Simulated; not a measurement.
# BaNd2CoO5, PBE: a self-consistent calculation at fixed positions

Program: an electronic-structure code (development build), plane waves with its own PAW datasets. The cell is disordered. It was generated, and needn't be a real material.

## Input

Lengths are in Å, energies in eV and positions fractional. Keys for the starting density, mixing and convergence are left out.

```yaml
crystal:
  lattice:
    - [5.286396, -0.208344, -0.454059]
    - [-0.041614, 5.230023, 0.015862]
    - [-0.417638, -0.319961, 5.445631]
  atoms:
    - { symbol: Ba, position: [0.627588, 0.112401, 0.378477] }
    - { symbol: Nd, position: [0.196644, 0.608276, 0.189214] }
    - { symbol: Nd, position: [0.540836, 0.633499, 0.74475] }
    - { symbol: Co, position: [0.036123, 0.81673, 0.668791] }
    - { symbol: O, position: [0.77855, 0.378105, 0.053996] }
    - { symbol: O, position: [0.080615, 0.428802, 0.576922] }
    - { symbol: O, position: [0.734317, 0.67215, 0.193628] }
    - { symbol: O, position: [0.862957, 0.177758, 0.834059] }
    - { symbol: O, position: [0.186746, 0.13319, 0.525713] }
kpoints:
  mp_grid: { grid: [4, 4, 4], shift: [0.5, 0.5, 0.0] }
magnetization:
  spin_polarized: false
scf:
  occupations: { method: fermi_dirac }
  lower_state_search: "off"
hamiltonian:
  pseudopotentials: { kind: paw }
  xc: pbe
basis:
  ecutwfc: 420
```

## Result

- Free energy: -28566.8531 eV per cell, -3174.0948 eV per atom (its zero depends on the PAW datasets)
- Energy extrapolated to zero smearing: -28566.2913 eV per cell
- Valence electrons: 85
- k-points at the start of the run: 32
- Spin: not polarised

Electrons near each atom are the smooth valence density's integral over a sphere (radii in Å: Ba 1.40, Nd 1.40, Co 1.39, O 0.95). The spheres may overlap, only waves up to 11 Å⁻¹ are summed, and the values aren't ionic charges.

| Atom | Electrons |
|---|---|
| Ba 1 | 7.50 |
| Nd 2 | 11.59 |
| Nd 3 | 11.61 |
| Co 4 | 16.56 |
| O 5 | 5.56 |
| O 6 | 5.51 |
| O 7 | 5.57 |
| O 8 | 5.47 |
| O 9 | 5.51 |

Long-wave Fourier components of the smooth valence density, as its integral over the cell times exp(-iG·r), in electrons:

| h k l | d, Å | Re | Im |
|---|---|---|---|
| 0 0 1 | 5.391 | -9.35 | 10.7 |
| 1 0 0 | 5.234 | 14.5 | 1.49 |
| 0 1 0 | 5.214 | -9.11 | 13.7 |
| 1 0 -1 | 4.102 | -6.72 | 2.10 |
| 0 1 -1 | 3.872 | -3.95 | -7.01 |
| 1 -1 0 | 3.804 | -2.02 | -1.89 |
| 0 1 1 | 3.635 | -15.7 | 5.88 |
| 1 1 0 | 3.593 | 10.8 | 3.81 |
| 1 0 1 | 3.484 | -5.40 | 19.7 |
| 1 1 -1 | 3.229 | 2.47 | -18.6 |
| 1 -1 -1 | 3.218 | -8.97 | -6.95 |
| 1 -1 1 | 3.008 | -2.21 | 14.7 |
| 1 1 1 | 2.797 | 8.00 | 5.48 |
| 0 0 2 | 2.695 | -11.8 | -17.8 |

This state isn't known to be the ground state.
